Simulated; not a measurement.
# Mo4, r2SCAN0: a self-consistent calculation at fixed positions

Program: an electronic-structure code (development build), plane waves with its own PAW datasets. The cell is a known structure type with other elements put in, then strained and with its atoms displaced. It was generated, and needn't be a real material.

## Input

Lengths are in Å, energies in eV and positions fractional. Keys for the starting density, mixing and convergence are left out.

```yaml
crystal:
  lattice:
    - [-0.016604, 3.082257, 3.064853]
    - [4.549134, -1.540319, 1.506711]
    - [1.517175, 1.52491, -1.52451]
  atoms:
    - { symbol: Mo, position: [0.022402, 0.017093, 0.990353] }
    - { symbol: Mo, position: [0.033341, 0.487807, 0.54416] }
    - { symbol: Mo, position: [0.496993, 0.258584, 0.280866] }
    - { symbol: Mo, position: [0.504744, 0.780397, 0.763434] }
kpoints:
  mp_grid: { grid: [3, 2, 4], shift: [0, 0, 0] }
magnetization:
  spin_polarized: false
scf:
  occupations: { method: fermi_dirac }
hamiltonian:
  pseudopotentials: { kind: paw }
  xc: r2scan0
basis:
  ecutwfc: 500
```

## Result

The hybrid ran on the mesh above. Its free energy and density were then corrected to a 4×4×7 mesh, by adding the change that an r2SCAN run showed between the two meshes.

- Free energy: -19864.4858 eV per cell, -4966.1215 eV per atom (its zero depends on the PAW datasets)
- Valence electrons: 56
- k-points at the start of the run: 14
- Spin: not polarised

Electrons near each atom are the smooth valence density's integral over a sphere (radii in Å: Mo 1.40). The spheres may overlap, only waves up to 11 Å⁻¹ are summed, and the values aren't ionic charges.

| Atom | Electrons |
|---|---|
| Mo 1 | 13.25 |
| Mo 2 | 13.19 |
| Mo 3 | 13.25 |
| Mo 4 | 13.15 |

Long-wave Fourier components of the smooth valence density, as its integral over the cell times exp(-iG·r), in electrons:

| h k l | d, Å | Re | Im |
|---|---|---|---|
| 0 1 0 | 4.960 | 1.49 | -2.24 |
| 1 0 0 | 4.346 | -0.32 | -3.54 |
| 1 -1 0 | 3.285 | -0.41 | 2.04 |
| 1 1 0 | 3.254 | -1.75 | -0.77 |
| 0 0 1 | 2.598 | -0.49 | 2.30 |
| 0 1 1 | 2.481 | 0.30 | 1.69 |
| 0 2 0 | 2.480 | 0.26 | 2.59 |
| 1 0 1 | 2.232 | 0.93 | 1.99 |
| 1 0 -1 | 2.228 | 0.74 | -1.30 |
| 2 0 0 | 2.173 | 19.2 | -3.51 |
| 1 -2 0 | 2.163 | 19.0 | 0.94 |
| 1 -1 -1 | 2.158 | 19.3 | 1.98 |
| 0 1 -1 | 2.156 | 19.1 | 1.04 |
| 1 1 1 | 2.152 | 18.7 | -5.45 |

This state isn't known to be the ground state.
